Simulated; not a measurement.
# CsCdCl3, BLYP: a self-consistent calculation at fixed positions

Program: an electronic-structure code (development build), plane waves with its own PAW datasets. The cell is a known structure type with other elements put in, at an estimated volume. It was generated, and needn't be a real material.

## Input

Lengths are in Å, energies in eV and positions fractional. Keys for the starting density, mixing and convergence are left out.

```yaml
crystal:
  lattice:
    - [5.210119, 0.0, 0.0]
    - [0.0, 5.210119, 0.0]
    - [0.0, 0.0, 5.210119]
  atoms:
    - { symbol: Cs, position: [0.0, 0.0, 0.0] }
    - { symbol: Cd, position: [0.5, 0.5, 0.5] }
    - { symbol: Cl, position: [0.0, 0.5, 0.5] }
    - { symbol: Cl, position: [0.5, 0.0, 0.5] }
    - { symbol: Cl, position: [0.5, 0.5, 0.0] }
kpoints:
  mp_grid: { grid: [4, 4, 4], shift: [0.5, 0.5, 0.5] }
magnetization:
  spin_polarized: false
scf:
  occupations: { method: fermi_dirac, width: 0.0163 }
  lower_state_search: "off"
hamiltonian:
  pseudopotentials: { kind: paw }
  xc: blyp
basis:
  ecutwfc: 420
```

## Result

- Free energy: -17220.5799 eV per cell, -3444.1160 eV per atom (its zero depends on the PAW datasets)
- Energy extrapolated to zero smearing: -17220.5799 eV per cell
- Valence electrons: 50
- k-points at the start of the run: 4
- Spin: not polarised

Electrons near each atom are the smooth valence density's integral over a sphere (radii in Å: Cs 1.40, Cd 1.40, Cl 1.28). The spheres may overlap, only waves up to 11 Å⁻¹ are summed, and the values aren't ionic charges.

| Atom | Electrons |
|---|---|
| Cs 1 | 6.68 |
| Cd 2 | 18.62 |
| Cl 3 | 6.24 |
| Cl 4 | 6.24 |
| Cl 5 | 6.24 |

Long-wave Fourier components of the smooth valence density, as its integral over the cell times exp(-iG·r), in electrons:

| h k l | d, Å | Re | Im |
|---|---|---|---|
| 0 0 1 | 5.210 | -16.7 | 0.00 |
| 0 1 0 | 5.210 | -16.7 | 0.00 |
| 1 0 0 | 5.210 | -16.7 | 0.00 |
| 0 1 1 | 3.684 | 14.7 | 0.00 |
| 0 1 -1 | 3.684 | 14.7 | 0.00 |
| 1 0 1 | 3.684 | 14.7 | 0.00 |
| 1 0 -1 | 3.684 | 14.7 | 0.00 |
| 1 1 0 | 3.684 | 14.7 | 0.00 |
| 1 -1 0 | 3.684 | 14.7 | 0.00 |
| 1 1 1 | 3.008 | 0.24 | 0.00 |
| 1 1 -1 | 3.008 | 0.24 | 0.00 |
| 1 -1 1 | 3.008 | 0.24 | 0.00 |
| 1 -1 -1 | 3.008 | 0.24 | 0.00 |
| 0 0 2 | 2.605 | 22.7 | 0.00 |

This state isn't known to be the ground state.
